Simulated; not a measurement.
# K2S4Ag6, r2SCAN: a self-consistent calculation at fixed positions

Program: an electronic-structure code (development build), plane waves with its own PAW datasets. The cell is a known structure type with other elements put in, then strained and with its atoms displaced. It was generated, and needn't be a real material.

## Input

Lengths are in Å, energies in eV and positions fractional. Keys for the starting density, mixing and convergence are left out.

```yaml
crystal:
  lattice:
    - [0.073098, 4.00279, 0.033326]
    - [7.868597, -1.864707, 0.066316]
    - [3.344844, -0.004391, -8.195003]
  atoms:
    - { symbol: K, position: [0.186581, 0.312455, 0.949355] }
    - { symbol: K, position: [0.903123, 0.731666, 0.035061] }
    - { symbol: S, position: [0.177969, 0.385223, 0.329581] }
    - { symbol: S, position: [0.85295, 0.626785, 0.693309] }
    - { symbol: Ag, position: [0.534689, 0.176458, 0.355006] }
    - { symbol: Ag, position: [0.382216, 0.838129, 0.637984] }
    - { symbol: Ag, position: [0.665223, 0.378679, 0.536017] }
    - { symbol: Ag, position: [0.263673, 0.633241, 0.394906] }
    - { symbol: Ag, position: [0.053786, 0.106419, 0.570631] }
    - { symbol: Ag, position: [0.90059, 0.876494, 0.422262] }
    - { symbol: S, position: [0.51762, 0.086178, 0.774603] }
    - { symbol: S, position: [0.563839, 0.973577, 0.206998] }
kpoints:
  mp_grid: { grid: [5, 3, 3], shift: [0.0, 0.0, 0.0] }
magnetization:
  spin_polarized: false
scf:
  occupations: { method: fermi_dirac }
  lower_state_search: "off"
hamiltonian:
  pseudopotentials: { kind: paw }
  xc: r2scan
basis:
  ecutwfc: 500
```

## Result

- Free energy: -52335.6847 eV per cell, -4361.3071 eV per atom (its zero depends on the PAW datasets)
- Energy extrapolated to zero smearing: -52335.6814 eV per cell
- Valence electrons: 156
- k-points at the start of the run: 23
- Spin: not polarised

Electrons near each atom are the smooth valence density's integral over a sphere (radii in Å: K 1.40, S 1.32, Ag 1.40). The spheres may overlap, only waves up to 11 Å⁻¹ are summed, and the values aren't ionic charges.

| Atom | Electrons |
|---|---|
| K 1 | 7.81 |
| K 2 | 7.81 |
| S 3 | 5.60 |
| S 4 | 5.37 |
| Ag 5 | 18.32 |
| Ag 6 | 18.25 |
| Ag 7 | 18.18 |
| Ag 8 | 18.23 |
| Ag 9 | 18.34 |
| Ag 10 | 18.34 |
| S 11 | 5.31 |
| S 12 | 5.37 |

Long-wave Fourier components of the smooth valence density, as its integral over the cell times exp(-iG·r), in electrons:

| h k l | d, Å | Re | Im |
|---|---|---|---|
| 0 0 1 | 8.229 | -72.6 | -6.85 |
| 0 1 0 | 7.346 | 17.3 | 0.50 |
| 0 1 1 | 6.883 | -12.6 | 5.25 |
| 0 1 -1 | 4.689 | -8.62 | -2.52 |
| 0 1 2 | 4.335 | -1.63 | -13.4 |
| 0 0 2 | 4.114 | 27.3 | 9.51 |
| 0 2 1 | 3.937 | -10.9 | 0.09 |
| 1 0 0 | 3.899 | -4.03 | -5.64 |
| 1 -1 0 | 3.823 | -6.08 | -9.09 |
| 0 2 0 | 3.673 | -16.6 | 2.59 |
| 1 0 1 | 3.642 | 7.25 | 1.96 |
| 1 -1 -1 | 3.623 | 3.54 | 5.02 |
| 0 2 2 | 3.441 | 7.14 | 6.95 |
| 1 0 -1 | 3.416 | 2.66 | -2.74 |

This state isn't known to be the ground state.
